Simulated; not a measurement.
# Y2Si2O7, r2SCAN: a self-consistent calculation at fixed positions

Program: an electronic-structure code (development build), plane waves with its own PAW datasets. The cell is strained, with displaced atoms. It was generated, and needn't be a real material.

## Input

Lengths are in Å, energies in eV and positions fractional. Keys for the starting density, mixing and convergence are left out.

```yaml
crystal:
  lattice:
    - [3.406763, 4.491155, 0.005742]
    - [3.466068, -4.53661, 0.135365]
    - [0.864372, 0.060475, -4.606033]
  atoms:
    - { symbol: "Y", position: [0.336959, 0.716167, 0.018555] }
    - { symbol: "Y", position: [0.699553, 0.293151, 0.002185] }
    - { symbol: Si, position: [0.241187, 0.238443, 0.570014] }
    - { symbol: Si, position: [0.771782, 0.764567, 0.425362] }
    - { symbol: O, position: [0.99234, 0.009501, 0.490949] }
    - { symbol: O, position: [0.344745, 0.391214, 0.296648] }
    - { symbol: O, position: [0.623898, 0.62594, 0.705199] }
    - { symbol: O, position: [0.355407, 0.08058, 0.78247] }
    - { symbol: O, position: [0.923886, 0.626042, 0.235215] }
    - { symbol: O, position: [0.617275, 0.923319, 0.205393] }
    - { symbol: O, position: [0.101386, 0.360254, 0.782358] }
kpoints:
  mp_grid: { grid: [4, 4, 4], shift: [0.5, 0.5, 0.5] }
magnetization:
  spin_polarized: false
scf:
  occupations: { method: cold, width: 0.0909 }
  lower_state_search: "off"
hamiltonian:
  pseudopotentials: { kind: paw }
  xc: r2scan
basis:
  ecutwfc: 500
```

## Result

- Free energy: -12994.9411 eV per cell, -1181.3583 eV per atom (its zero depends on the PAW datasets)
- Energy extrapolated to zero smearing: -12994.9411 eV per cell
- Valence electrons: 72
- k-points at the start of the run: 32
- Spin: not polarised

Electrons near each atom are the smooth valence density's integral over a sphere (radii in Å: Y 1.40, Si 1.40, O 0.95). The spheres may overlap, only waves up to 11 Å⁻¹ are summed, and the values aren't ionic charges.

| Atom | Electrons |
|---|---|
| Y 1 | 9.08 |
| Y 2 | 8.81 |
| Si 3 | 8.44 |
| Si 4 | 7.44 |
| O 5 | 5.92 |
| O 6 | 6.03 |
| O 7 | 5.99 |
| O 8 | 5.90 |
| O 9 | 5.92 |
| O 10 | 5.89 |
| O 11 | 5.97 |

Long-wave Fourier components of the smooth valence density, as the integral over the cell of the density times exp(-iG·r), in electrons:

| h k l | d, Å | Re | Im |
|---|---|---|---|
| 0 1 0 | 5.468 | -3.88 | -0.23 |
| 1 0 0 | 5.375 | -5.80 | -1.21 |
| 0 0 1 | 4.621 | 7.01 | -1.23 |
| 1 -1 0 | 4.512 | 3.99 | 3.13 |
| 1 0 1 | 3.791 | -3.51 | -0.25 |
| 0 1 1 | 3.750 | 2.50 | 0.66 |
| 1 1 0 | 3.390 | -5.32 | -1.96 |
| 0 1 -1 | 3.344 | -11.6 | -0.60 |
| 1 -1 1 | 3.275 | -17.8 | 3.19 |
| 1 0 -1 | 3.274 | -13.7 | 0.89 |
| 1 -1 -1 | 3.184 | -20.0 | -1.74 |
| 1 1 1 | 2.977 | 17.8 | -2.14 |
| 1 -2 0 | 2.768 | 1.64 | -0.05 |
| 0 2 0 | 2.734 | -0.56 | -0.25 |

This state isn't known to be the ground state.
